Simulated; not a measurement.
# Si2ThOs2, PBE: a self-consistent calculation at fixed positions

Program: an electronic-structure code (development build), plane waves with its own PAW datasets. The cell is strained, with displaced atoms. It was generated, and needn't be a real material.

## Input

Lengths are in Å, energies in eV and positions fractional. Keys for the starting density, mixing and convergence are left out.

```yaml
crystal:
  lattice:
    - [-0.016614, 4.169519, 0.023733]
    - [4.28711, -0.016614, -0.001454]
    - [2.136951, 2.048668, -4.841002]
  atoms:
    - { symbol: Si, position: [0.33717, 0.395717, 0.264364] }
    - { symbol: Si, position: [0.65207, 0.633602, 0.785967] }
    - { symbol: Th, position: [0.944026, 0.984314, 0.99954] }
    - { symbol: Os, position: [0.773787, 0.30207, 0.474237] }
    - { symbol: Os, position: [0.248338, 0.781445, 0.473085] }
kpoints:
  mp_grid: { grid: [5, 5, 4], shift: [0.5, 0.5, 0.5] }
magnetization:
  spin_polarized: false
scf:
  occupations: { method: fermi_dirac }
  lower_state_search: "off"
hamiltonian:
  pseudopotentials: { kind: paw }
  xc: pbe
basis:
  ecutwfc: 420
```

## Result

- Free energy: -37276.5277 eV per cell, -7455.3055 eV per atom (its zero depends on the PAW datasets)
- Energy extrapolated to zero smearing: -37276.4786 eV per cell
- Valence electrons: 52
- k-points at the start of the run: 50
- Spin: not polarised

Electrons near each atom are the smooth valence density's integral over a sphere (radii in Å: Si 1.40, Th 1.40, Os 1.40). The spheres may overlap, only waves up to 11 Å⁻¹ are summed, and the values aren't ionic charges.

| Atom | Electrons |
|---|---|
| Si 1 | 4.51 |
| Si 2 | 3.82 |
| Th 3 | 8.65 |
| Os 4 | 15.13 |
| Os 5 | 15.10 |

Long-wave Fourier components of the smooth valence density, as its integral over the cell times exp(-iG·r), in electrons:

| h k l | d, Å | Re | Im |
|---|---|---|---|
| 0 0 1 | 4.852 | -17.3 | -4.30 |
| 0 1 1 | 3.922 | 4.79 | 1.20 |
| 0 1 0 | 3.921 | 1.70 | 1.27 |
| 1 0 0 | 3.847 | 5.25 | 1.84 |
| 1 0 1 | 3.815 | 0.31 | 2.27 |
| 1 -1 0 | 3.001 | -12.1 | -2.25 |
| 1 1 1 | 2.977 | -12.3 | 4.21 |
| 0 1 2 | 2.583 | 2.29 | -0.14 |
| 0 1 -1 | 2.581 | 4.31 | -0.07 |
| 1 0 -1 | 2.570 | 2.29 | 1.38 |
| 1 -1 -1 | 2.562 | 17.4 | 0.97 |
| 1 1 0 | 2.546 | 16.0 | -3.71 |
| 1 -1 1 | 2.542 | 16.8 | 5.85 |
| 1 0 2 | 2.542 | 4.11 | 1.12 |

This state isn't known to be the ground state.
